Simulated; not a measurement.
# Yb4Cd2Pb4, a composed functional: a self-consistent calculation at fixed positions

Program: an electronic-structure code (development build), plane waves with its own PAW datasets. The cell is a known structure type with other elements put in, at an estimated volume. It was generated, and needn't be a real material.

## Input

Lengths are in Å, energies in eV and positions fractional. Keys for the starting density, mixing and convergence are left out.

```yaml
crystal:
  lattice:
    - [4.668036, 0.0, 0.0]
    - [2.334018, -8.8026, 0.0]
    - [0.0, 0.0, -7.255145]
  atoms:
    - { symbol: Yb, position: [0.30247, 0.39506, 0.47018] }
    - { symbol: Yb, position: [0.69753, 0.60494, 0.97018] }
    - { symbol: Yb, position: [0.47879, 0.04242, 0.77876] }
    - { symbol: Yb, position: [0.52121, 0.95758, 0.27876] }
    - { symbol: Cd, position: [0.09896, 0.80208, 0.60448] }
    - { symbol: Cd, position: [0.90104, 0.19792, 0.10448] }
    - { symbol: Pb, position: [0.06721, 0.86558, 0.0] }
    - { symbol: Pb, position: [0.93279, 0.13442, 0.5] }
    - { symbol: Pb, position: [0.32152, 0.35696, 0.98907] }
    - { symbol: Pb, position: [0.67848, 0.64304, 0.48907] }
kpoints:
  mp_grid: { grid: [4, 2, 3], shift: [0.5, 0.0, 0.5] }
magnetization:
  spin_polarized: false
scf:
  occupations: { method: fermi_dirac }
  lower_state_search: "off"
hamiltonian:
  pseudopotentials: { kind: paw }
  xc: { exchange: b88, correlation: pbe }
basis:
  ecutwfc: 420
```

## Result

- Free energy: -119666.0495 eV per cell, -11966.6049 eV per atom (its zero depends on the PAW datasets)
- Energy extrapolated to zero smearing: -119665.7689 eV per cell
- Valence electrons: 192
- k-points at the start of the run: 8
- Spin: not polarised

Electrons near each atom are the smooth valence density's integral over a sphere (radii in Å: Yb 1.40, Cd 1.40, Pb 1.40). The spheres may overlap, only waves up to 11 Å⁻¹ are summed, and the values aren't ionic charges.

| Atom | Electrons |
|---|---|
| Yb 1 | 21.93 |
| Yb 2 | 21.93 |
| Yb 3 | 22.01 |
| Yb 4 | 22.01 |
| Cd 5 | 18.81 |
| Cd 6 | 18.81 |
| Pb 7 | 12.20 |
| Pb 8 | 12.20 |
| Pb 9 | 12.17 |
| Pb 10 | 12.17 |

Long-wave Fourier components of the smooth valence density, as its integral over the cell times exp(-iG·r), in electrons:

| h k l | d, Å | Re | Im |
|---|---|---|---|
| 0 1 0 | 8.803 | 21.2 | 0.00 |
| 0 1 1 | 5.599 | -12.9 | -3.90 |
| 0 1 -1 | 5.599 | 12.9 | -3.90 |
| 1 0 0 | 4.512 | -15.2 | 0.00 |
| 1 1 0 | 4.512 | -15.1 | 0.00 |
| 0 2 0 | 4.401 | 10.4 | 0.00 |
| 1 0 1 | 3.832 | 10.4 | 23.4 |
| 1 0 -1 | 3.832 | -10.4 | 23.4 |
| 1 1 1 | 3.832 | -10.4 | -23.4 |
| 1 1 -1 | 3.832 | 10.4 | -23.4 |
| 0 2 1 | 3.763 | 12.4 | -16.8 |
| 0 2 -1 | 3.763 | -12.4 | -16.8 |
| 1 2 0 | 3.653 | 10.9 | 0.00 |
| 1 -1 0 | 3.653 | 10.9 | 0.00 |

This state isn't known to be the ground state.
